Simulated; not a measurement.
# Ag2Sc2O4, a composed functional: a self-consistent calculation at fixed positions

Program: an electronic-structure code (development build), plane waves with its own PAW datasets. The cell is a slab in vacuum. It was generated, and needn't be a real material.

## Input

Lengths are in Å, energies in eV and positions fractional. Keys for the starting density, mixing and convergence are left out.

```yaml
crystal:
  lattice:
    - [12.500703, 0.0, 0.0]
    - [0.117418, 3.050994, 0.0]
    - [0.0, 0.0, 19.12036285]
  atoms:
    - { symbol: Ag, position: [0.268333, 0.544656, 0.49123693] }
    - { symbol: Ag, position: [0.760715, 0.01723, 0.54909714] }
    - { symbol: Sc, position: [0.018771, 0.032081, 0.4468525] }
    - { symbol: Sc, position: [0.510936, 0.978695, 0.44455223] }
    - { symbol: O, position: [0.102829, 0.612132, 0.49881521] }
    - { symbol: O, position: [0.589712, 0.026668, 0.55544777] }
    - { symbol: O, position: [0.427742, 0.512985, 0.48663388] }
    - { symbol: O, position: [0.92171, 0.993688, 0.54722227] }
kpoints:
  mp_grid: { grid: [2, 6, 1], shift: [0.0, 0.0, 0.0] }
magnetization:
  spin_polarized: false
scf:
  occupations: { method: fermi_dirac, width: 0.014 }
  lower_state_search: "off"
hamiltonian:
  pseudopotentials: { kind: paw }
  xc: { exchange: { slater: 0.27, rpw86: 0.73 }, correlation: lyp }
efield:
  axis: 3
  dipole_correction: true
basis:
  ecutwfc: 420
```

## Result

- Free energy: -21671.3906 eV per cell, -2708.9238 eV per atom (its zero depends on the PAW datasets)
- Energy extrapolated to zero smearing: -21671.3873 eV per cell
- Valence electrons: 84
- k-points at the start of the run: 8
- Spin: not polarised

Electrons near each atom are the smooth valence density's integral over a sphere (radii in Å: Ag 1.40, Sc 1.40, O 0.95). The spheres may overlap, only waves up to 11 Å⁻¹ are summed, and the values aren't ionic charges.

| Atom | Electrons |
|---|---|
| Ag 1 | 18.11 |
| Ag 2 | 17.97 |
| Sc 3 | 9.73 |
| Sc 4 | 9.74 |
| O 5 | 5.59 |
| O 6 | 5.34 |
| O 7 | 5.66 |
| O 8 | 5.40 |

Long-wave Fourier components of the smooth valence density, as the integral over the cell of the density times exp(-iG·r), in electrons:

| h k l | d, Å | Re | Im |
|---|---|---|---|
| 0 0 1 | 19.120 | -80.2 | 0.91 |
| 1 0 0 | 12.492 | -1.30 | -0.62 |
| 1 0 1 | 10.458 | -7.63 | 2.59 |
| 1 0 -1 | 10.458 | 10.0 | 0.86 |
| 0 0 2 | 9.560 | 69.5 | -2.00 |
| 1 0 2 | 7.592 | 15.5 | -6.45 |
| 1 0 -2 | 7.592 | -17.3 | -3.12 |
| 0 0 3 | 6.373 | -54.6 | 3.04 |
| 2 0 0 | 6.246 | -4.54 | 1.34 |
| 2 0 1 | 5.937 | 4.24 | -9.96 |
| 2 0 -1 | 5.937 | 5.93 | 6.93 |
| 1 0 3 | 5.677 | -21.2 | 11.5 |
| 1 0 -3 | 5.677 | 22.3 | 6.76 |
| 2 0 2 | 5.229 | -4.97 | 17.3 |

This state isn't known to be the ground state.
